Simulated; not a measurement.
# SnDyPt, r2SCAN +U: a self-consistent calculation at fixed positions

Program: an electronic-structure code (development build), plane waves with its own PAW datasets. The cell is a known structure type with other elements put in, then strained and with its atoms displaced. It was generated, and needn't be a real material.

## Input

Lengths are in Å, energies in eV and positions fractional. Keys for the starting density, mixing and convergence are left out.

```yaml
crystal:
  lattice:
    - [-0.031754, 3.327169, 3.20217]
    - [3.220059, 0.012544, 3.157872]
    - [3.345317, 3.408129, -0.112714]
  symmetry: { detect: false, time_reversal: true }
  atoms:
    - { symbol: Sn, position: [0.497043, 0.518894, 0.488173] }
    - { symbol: Dy, position: [0.001786, 4.1e-05, 0.004877] }
    - { symbol: Pt, position: [0.242466, 0.241643, 0.270597] }
kpoints:
  mp_grid: { grid: [5, 5, 5], shift: [0.5, 0.0, 0.0] }
magnetization:
  spin_polarized: false
scf:
  occupations: { method: gaussian, width: 0.1998 }
hamiltonian:
  pseudopotentials: { kind: paw }
  xc: r2scan
  hubbard:
    projectors: all-electron-ortho-atomic
    sites: [{ species: Dy, l: f, u_eff: 4.9 }]
basis:
  ecutwfc: 500
```

## Result

- Free energy: -29190.2431 eV per cell, -9730.0810 eV per atom (its zero depends on the PAW datasets)
- Energy extrapolated to zero smearing: -29190.1920 eV per cell
- Valence electrons: 52
- k-points at the start of the run: 63
- Spin: not polarised

Electrons near each atom are the smooth valence density's integral over a sphere (radii in Å: Sn 1.40, Dy 1.40, Pt 1.40). The spheres may overlap, only waves up to 11 Å⁻¹ are summed, and the values aren't ionic charges.

| Atom | Electrons |
|---|---|
| Sn 1 | 12.32 |
| Dy 2 | 17.98 |
| Pt 3 | 17.16 |

Eigenvalues of the Hubbard occupation matrices (for one spin):

- Dy 2 4f: 0.00 0.00 0.81 0.99 0.99 1.00 1.00

Long-wave Fourier components of the smooth valence density, as its integral over the cell times exp(-iG·r), in electrons:

| h k l | d, Å | Re | Im |
|---|---|---|---|
| 0 0 1 | 3.931 | 3.24 | -14.5 |
| 1 0 0 | 3.807 | 5.54 | -13.4 |
| 1 1 1 | 3.753 | 5.26 | 12.6 |
| 0 1 0 | 3.736 | 5.64 | -11.8 |
| 1 0 1 | 3.360 | 10.6 | 1.24 |
| 0 1 1 | 3.295 | 10.5 | 0.09 |
| 1 1 0 | 3.233 | 10.3 | -2.17 |
| 1 1 2 | 2.385 | 25.2 | -1.77 |
| 1 0 -1 | 2.365 | 24.9 | 1.29 |
| 0 1 -1 | 2.353 | 24.7 | 0.57 |
| 1 -1 0 | 2.321 | 24.5 | 0.70 |
| 2 1 1 | 2.307 | 24.4 | -0.45 |
| 1 2 1 | 2.255 | 23.6 | -1.11 |
| 1 0 2 | 2.051 | 5.05 | 4.87 |

This state isn't known to be the ground state.
